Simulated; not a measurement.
# Pt2S4Ni2As2, r2SCAN: a self-consistent calculation at fixed positions

Program: an electronic-structure code (development build), plane waves with its own PAW datasets. The cell is a crystal's, with a point defect. It was generated, and needn't be a real material.

## Input

Lengths are in Å, energies in eV and positions fractional. Keys for the starting density, mixing and convergence are left out.

```yaml
crystal:
  lattice:
    - [3.675418, -0.001866, 0.012819]
    - [1.841652, -7.894146, 0.065589]
    - [-0.019973, 0.043628, -5.762862]
  atoms:
    - { symbol: Pt, position: [0.252598, 0.636266, 0.747337] }
    - { symbol: S, position: [0.897006, 0.359569, 0.256431] }
    - { symbol: Ni, position: [0.511806, 0.087989, 0.763508] }
    - { symbol: Ni, position: [0.613423, 0.909627, 0.255508] }
    - { symbol: As, position: [0.288037, 0.5398, 0.135259] }
    - { symbol: As, position: [0.808999, 0.461571, 0.642663] }
    - { symbol: Pt, position: [0.464536, 0.168888, 0.333919] }
    - { symbol: S, position: [0.622633, 0.833664, 0.849417] }
    - { symbol: S, position: [0.174306, 0.765721, 0.363877] }
    - { symbol: S, position: [0.933232, 0.234476, 0.862178] }
kpoints:
  mp_grid: { grid: [5, 3, 3], shift: [0.0, 0.0, 0.5] }
magnetization:
  spin_polarized: false
scf:
  occupations: { method: fermi_dirac }
  lower_state_search: "off"
hamiltonian:
  pseudopotentials: { kind: paw }
  xc: r2scan
basis:
  ecutwfc: 500
```

## Result

- Free energy: -50114.9733 eV per cell, -5011.4973 eV per atom (its zero depends on the PAW datasets)
- Energy extrapolated to zero smearing: -50114.8726 eV per cell
- Valence electrons: 126
- k-points at the start of the run: 23
- Spin: not polarised

Electrons near each atom are the smooth valence density's integral over a sphere (radii in Å: Pt 1.40, S 1.32, Ni 1.38, As 1.40). The spheres may overlap, only waves up to 11 Å⁻¹ are summed, and the values aren't ionic charges.

| Atom | Electrons |
|---|---|
| Pt 1 | 17.40 |
| S 2 | 5.61 |
| Ni 3 | 17.96 |
| Ni 4 | 18.20 |
| As 5 | 14.36 |
| As 6 | 14.55 |
| Pt 7 | 17.29 |
| S 8 | 5.56 |
| S 9 | 5.57 |
| S 10 | 5.53 |

Long-wave Fourier components of the smooth valence density, as its integral over the cell times exp(-iG·r), in electrons:

| h k l | d, Å | Re | Im |
|---|---|---|---|
| 0 1 0 | 7.893 | -0.28 | -1.16 |
| 0 0 1 | 5.762 | -4.25 | 1.64 |
| 0 1 -1 | 4.688 | -1.64 | 17.4 |
| 0 1 1 | 4.621 | -1.93 | -5.56 |
| 0 2 0 | 3.946 | 15.1 | -17.7 |
| 1 1 0 | 3.580 | -20.1 | 21.1 |
| 1 0 0 | 3.579 | -32.1 | -2.31 |
| 0 2 -1 | 3.279 | -19.5 | -5.83 |
| 0 2 1 | 3.233 | 25.1 | 1.75 |
| 1 1 -1 | 3.055 | -4.11 | -3.82 |
| 1 0 -1 | 3.045 | 0.71 | -15.7 |
| 1 0 1 | 3.036 | -0.06 | -0.12 |
| 1 1 1 | 3.027 | 13.7 | 15.9 |
| 1 2 0 | 3.014 | -38.1 | 21.7 |

This state isn't known to be the ground state.
